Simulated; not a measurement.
# Li4Al4O8, revPBE: a self-consistent calculation at fixed positions

Program: an electronic-structure code (development build), plane waves with its own PAW datasets. The cell matches entry 4002659 of the Crystallography Open Database, at 1.038 times its volume per atom.

## Input

Lengths are in Å, energies in eV and positions fractional. Keys for the starting density, mixing and convergence are left out.

```yaml
crystal:
  lattice:
    - [5.22379739, 0.0, 0.0]
    - [0.0, 5.22379739, 0.0]
    - [0.0, 0.0, 6.34893622]
  atoms:
    - { symbol: Li, position: [0.8136, 0.8136, 0.0] }
    - { symbol: Li, position: [0.6864, 0.3136, 0.25] }
    - { symbol: Li, position: [0.1864, 0.1864, 0.5] }
    - { symbol: Li, position: [0.3136, 0.6864, 0.75] }
    - { symbol: Al, position: [0.1739, 0.1739, 0.0] }
    - { symbol: Al, position: [0.3261, 0.6739, 0.25] }
    - { symbol: Al, position: [0.8261, 0.8261, 0.5] }
    - { symbol: Al, position: [0.6739, 0.3261, 0.75] }
    - { symbol: O, position: [0.3369, 0.2903, 0.7726] }
    - { symbol: O, position: [0.2097, 0.8369, 0.0226] }
    - { symbol: O, position: [0.6631, 0.7097, 0.2726] }
    - { symbol: O, position: [0.7903, 0.1631, 0.5226] }
    - { symbol: O, position: [0.8369, 0.2097, 0.9774] }
    - { symbol: O, position: [0.7097, 0.6631, 0.7274] }
    - { symbol: O, position: [0.1631, 0.7903, 0.4774] }
    - { symbol: O, position: [0.2903, 0.3369, 0.2274] }
kpoints:
  mp_grid: { grid: [4, 4, 3], shift: [0.0, 0.0, 0.0] }
magnetization:
  spin_polarized: false
scf:
  occupations: { method: tetrahedron }
  lower_state_search: "off"
hamiltonian:
  pseudopotentials: { kind: paw }
  xc: revpbe
basis:
  ecutwfc: 420
```

## Result

- Free energy: -7552.5127 eV per cell, -472.0320 eV per atom (its zero depends on the PAW datasets)
- Valence electrons: 72
- k-points at the start of the run: 12
- Spin: not polarised

Electrons near each atom are the smooth valence density's integral over a sphere (radii in Å: Li 1.40, Al 1.40, O 0.95). The spheres may overlap, only waves up to 11 Å⁻¹ are summed, and the values aren't ionic charges.

| Atom | Electrons |
|---|---|
| Li 1 | 3.38 |
| Li 2 | 3.38 |
| Li 3 | 3.38 |
| Li 4 | 3.38 |
| Al 5 | 4.24 |
| Al 6 | 4.24 |
| Al 7 | 4.24 |
| Al 8 | 4.24 |
| O 9 | 5.85 |
| O 10 | 5.85 |
| O 11 | 5.85 |
| O 12 | 5.85 |
| O 13 | 5.85 |
| O 14 | 5.85 |
| O 15 | 5.85 |
| O 16 | 5.85 |

Long-wave Fourier components of the smooth valence density, as its integral over the cell times exp(-iG·r), in electrons:

| h k l | d, Å | Re | Im |
|---|---|---|---|
| 0 1 1 | 4.034 | 1.79 | -1.79 |
| 0 1 -1 | 4.034 | -1.79 | -1.79 |
| 1 0 1 | 4.034 | -1.79 | -1.79 |
| 1 0 -1 | 4.034 | 1.79 | -1.79 |
| 1 1 0 | 3.694 | 7.32 | 0.00 |
| 1 -1 0 | 3.694 | 7.32 | 0.00 |
| 1 1 1 | 3.193 | 0.00 | -1.64 |
| 1 1 -1 | 3.193 | 0.00 | -1.64 |
| 1 -1 1 | 3.193 | 1.64 | 0.00 |
| 1 -1 -1 | 3.193 | -1.64 | 0.00 |
| 0 1 2 | 2.713 | 16.1 | 0.00 |
| 0 1 -2 | 2.713 | 16.1 | 0.00 |
| 1 0 2 | 2.713 | 16.1 | 0.00 |
| 1 0 -2 | 2.713 | 16.1 | 0.00 |

This state isn't known to be the ground state.
